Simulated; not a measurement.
# Sn4Co2, r2SCAN: a self-consistent calculation at fixed positions

Program: an electronic-structure code (development build), plane waves with its own PAW datasets. The cell is strained, with displaced atoms. It was generated, and needn't be a real material.

## Input

Lengths are in Å, energies in eV and positions fractional. Keys for the starting density, mixing and convergence are left out.

```yaml
crystal:
  lattice:
    - [-3.126349, 3.133097, 2.734764]
    - [3.098459, -3.157142, 2.730278]
    - [3.17627, 3.207063, -2.76281]
  atoms:
    - { symbol: Sn, position: [0.618251, 0.166853, 0.75373] }
    - { symbol: Sn, position: [0.134389, 0.366027, 0.445435] }
    - { symbol: Sn, position: [0.355614, 0.818223, 0.196124] }
    - { symbol: Sn, position: [0.75045, 0.544161, 0.463712] }
    - { symbol: Co, position: [0.293293, 0.225377, 0.090432] }
    - { symbol: Co, position: [0.773394, 0.731915, 0.957125] }
kpoints:
  mp_grid: { grid: [5, 5, 4], shift: [0.0, 0.5, 0.5] }
magnetization:
  spin_polarized: false
scf:
  occupations: { method: fermi_dirac }
  lower_state_search: "off"
hamiltonian:
  pseudopotentials: { kind: paw }
  xc: r2scan
basis:
  ecutwfc: 500
```

## Result

- Free energy: -34412.5100 eV per cell, -5735.4183 eV per atom (its zero depends on the PAW datasets)
- Energy extrapolated to zero smearing: -34412.4567 eV per cell
- Valence electrons: 90
- k-points at the start of the run: 50
- Spin: not polarised

Electrons near each atom are the smooth valence density's integral over a sphere (radii in Å: Sn 1.40, Co 1.39). The spheres may overlap, only waves up to 11 Å⁻¹ are summed, and the values aren't ionic charges.

| Atom | Electrons |
|---|---|
| Sn 1 | 12.47 |
| Sn 2 | 12.54 |
| Sn 3 | 12.50 |
| Sn 4 | 12.89 |
| Co 5 | 17.37 |
| Co 6 | 16.79 |

Long-wave Fourier components of the smooth valence density, as its integral over the cell times exp(-iG·r), in electrons:

| h k l | d, Å | Re | Im |
|---|---|---|---|
| 0 0 1 | 4.495 | 10.1 | -9.43 |
| 1 -1 0 | 4.425 | 11.3 | -10.3 |
| 0 1 -1 | 4.157 | 13.7 | 5.18 |
| 1 0 -1 | 4.142 | 16.2 | -2.06 |
| 1 0 0 | 4.121 | -8.79 | 1.79 |
| 0 1 0 | 4.100 | -6.70 | -4.29 |
| 1 -1 1 | 3.170 | 19.4 | -11.4 |
| 1 -1 -1 | 3.137 | 12.6 | -2.97 |
| 1 1 -1 | 2.732 | 3.15 | 1.94 |
| 0 1 -2 | 2.538 | -6.07 | 13.7 |
| 1 0 -2 | 2.526 | 31.5 | -2.08 |
| 1 0 1 | 2.512 | -25.8 | -2.36 |
| 1 -2 1 | 2.503 | 30.5 | -4.14 |
| 0 1 1 | 2.499 | 13.2 | 8.76 |

This state isn't known to be the ground state.
